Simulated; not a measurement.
# Ba2O6W, r2SCAN: a self-consistent calculation at fixed positions

Program: an electronic-structure code (development build), plane waves with its own PAW datasets. The cell is a crystal's, with a point defect. It was generated, and needn't be a real material.

## Input

Lengths are in Å, energies in eV and positions fractional. Keys for the starting density, mixing and convergence are left out.

```yaml
crystal:
  lattice:
    - [0.033588, 3.943743, 4.123428]
    - [4.034513, -0.029996, 4.187011]
    - [4.033405, 4.006219, -0.028888]
  atoms:
    - { symbol: Ba, position: [0.281052, 0.301446, 0.182523] }
    - { symbol: Ba, position: [0.736934, 0.785083, 0.771216] }
    - { symbol: O, position: [0.712035, 0.241306, 0.292972] }
    - { symbol: O, position: [0.252051, 0.764204, 0.245334] }
    - { symbol: O, position: [0.276464, 0.777595, 0.697643] }
    - { symbol: O, position: [0.788133, 0.222082, 0.720608] }
    - { symbol: O, position: [0.264355, 0.257636, 0.736009] }
    - { symbol: O, position: [0.688791, 0.771527, 0.261576] }
    - { symbol: W, position: [0.472359, 0.478454, 0.516814] }
kpoints:
  mp_grid: { grid: [4, 4, 4], shift: [0.5, 0.0, 0.5] }
magnetization:
  spin_polarized: false
scf:
  occupations: { method: gaussian, width: 0.1074 }
  lower_state_search: "off"
hamiltonian:
  pseudopotentials: { kind: paw }
  xc: r2scan
basis:
  ecutwfc: 500
```

## Result

- Free energy: -25740.3758 eV per cell, -2860.0418 eV per atom (its zero depends on the PAW datasets)
- Energy extrapolated to zero smearing: -25740.3468 eV per cell
- Valence electrons: 70
- k-points at the start of the run: 32
- Spin: not polarised

Electrons near each atom are the smooth valence density's integral over a sphere (radii in Å: Ba 1.40, O 0.95, W 1.40). The spheres may overlap, only waves up to 11 Å⁻¹ are summed, and the values aren't ionic charges.

| Atom | Electrons |
|---|---|
| Ba 1 | 7.40 |
| Ba 2 | 7.41 |
| O 3 | 5.71 |
| O 4 | 5.59 |
| O 5 | 5.58 |
| O 6 | 5.55 |
| O 7 | 5.78 |
| O 8 | 5.52 |
| W 9 | 13.44 |

Long-wave Fourier components of the smooth valence density, as its integral over the cell times exp(-iG·r), in electrons:

| h k l | d, Å | Re | Im |
|---|---|---|---|
| 0 0 1 | 4.719 | -11.6 | 1.38 |
| 0 1 0 | 4.719 | -7.44 | -1.32 |
| 1 1 1 | 4.675 | -13.0 | -2.00 |
| 1 0 0 | 4.623 | -15.0 | -2.21 |
| 1 1 0 | 4.169 | 9.08 | 4.67 |
| 0 1 1 | 4.017 | 9.20 | 2.53 |
| 1 0 1 | 3.989 | 8.91 | 2.14 |
| 0 1 -1 | 2.915 | 2.90 | -0.08 |
| 1 2 1 | 2.905 | 3.44 | 0.79 |
| 1 0 -1 | 2.880 | 4.72 | -2.46 |
| 2 1 1 | 2.850 | 4.23 | 0.59 |
| 1 1 2 | 2.842 | 4.34 | -0.36 |
| 1 -1 0 | 2.819 | 3.88 | 4.10 |
| 1 2 0 | 2.515 | 1.38 | -3.45 |

This state isn't known to be the ground state.
